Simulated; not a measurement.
# Rh2Si2La, PBE: a self-consistent calculation at fixed positions

Program: an electronic-structure code (development build), plane waves with its own PAW datasets. The cell is a known structure type with other elements put in, then strained and with its atoms displaced. It was generated, and needn't be a real material.

## Input

Lengths are in Å, energies in eV and positions fractional. Keys for the starting density, mixing and convergence are left out.

```yaml
crystal:
  lattice:
    - [0.026879, 4.250776, 0.043243]
    - [4.241725, 0.026879, 0.058554]
    - [2.066566, 2.088803, -4.892954]
  atoms:
    - { symbol: Rh, position: [0.735582, 0.27886, 0.46631] }
    - { symbol: Rh, position: [0.234143, 0.790222, 0.490789] }
    - { symbol: Si, position: [0.333719, 0.408941, 0.257589] }
    - { symbol: Si, position: [0.644303, 0.696318, 0.699916] }
    - { symbol: La, position: [0.015505, 0.037048, 0.982047] }
kpoints:
  mp_grid: { grid: [5, 5, 4], shift: [0.0, 0.5, 0.0] }
magnetization:
  spin_polarized: false
scf:
  occupations: { method: fermi_dirac }
  lower_state_search: "off"
hamiltonian:
  pseudopotentials: { kind: paw }
  xc: pbe
basis:
  ecutwfc: 420
```

## Result

- Free energy: -20332.3991 eV per cell, -4066.4798 eV per atom (its zero depends on the PAW datasets)
- Energy extrapolated to zero smearing: -20332.3300 eV per cell
- Valence electrons: 53
- k-points at the start of the run: 51
- Spin: not polarised

Electrons near each atom are the smooth valence density's integral over a sphere (radii in Å: Rh 1.40, Si 1.40, La 1.40). The spheres may overlap, only waves up to 11 Å⁻¹ are summed, and the values aren't ionic charges.

| Atom | Electrons |
|---|---|
| Rh 1 | 16.57 |
| Rh 2 | 16.56 |
| Si 3 | 3.78 |
| Si 4 | 3.79 |
| La 5 | 8.23 |

Long-wave Fourier components of the smooth valence density, as its integral over the cell times exp(-iG·r), in electrons:

| h k l | d, Å | Re | Im |
|---|---|---|---|
| 0 0 1 | 4.942 | -21.7 | -3.11 |
| 0 1 0 | 3.936 | 4.36 | -0.77 |
| 1 0 0 | 3.933 | 3.83 | -0.73 |
| 1 0 1 | 3.876 | 4.95 | -0.05 |
| 0 1 1 | 3.859 | 0.39 | 0.04 |
| 1 1 1 | 3.020 | -15.4 | -1.46 |
| 1 -1 0 | 2.983 | -14.5 | -5.19 |
| 0 1 -1 | 2.637 | 4.74 | -1.87 |
| 1 0 -1 | 2.629 | 2.73 | -0.67 |
| 1 1 0 | 2.617 | 21.2 | -3.13 |
| 1 0 2 | 2.579 | 1.32 | -0.27 |
| 0 1 2 | 2.568 | 7.44 | 0.09 |
| 1 -1 1 | 2.560 | 19.3 | 8.58 |
| 1 -1 -1 | 2.548 | 20.5 | 3.19 |

This state isn't known to be the ground state.
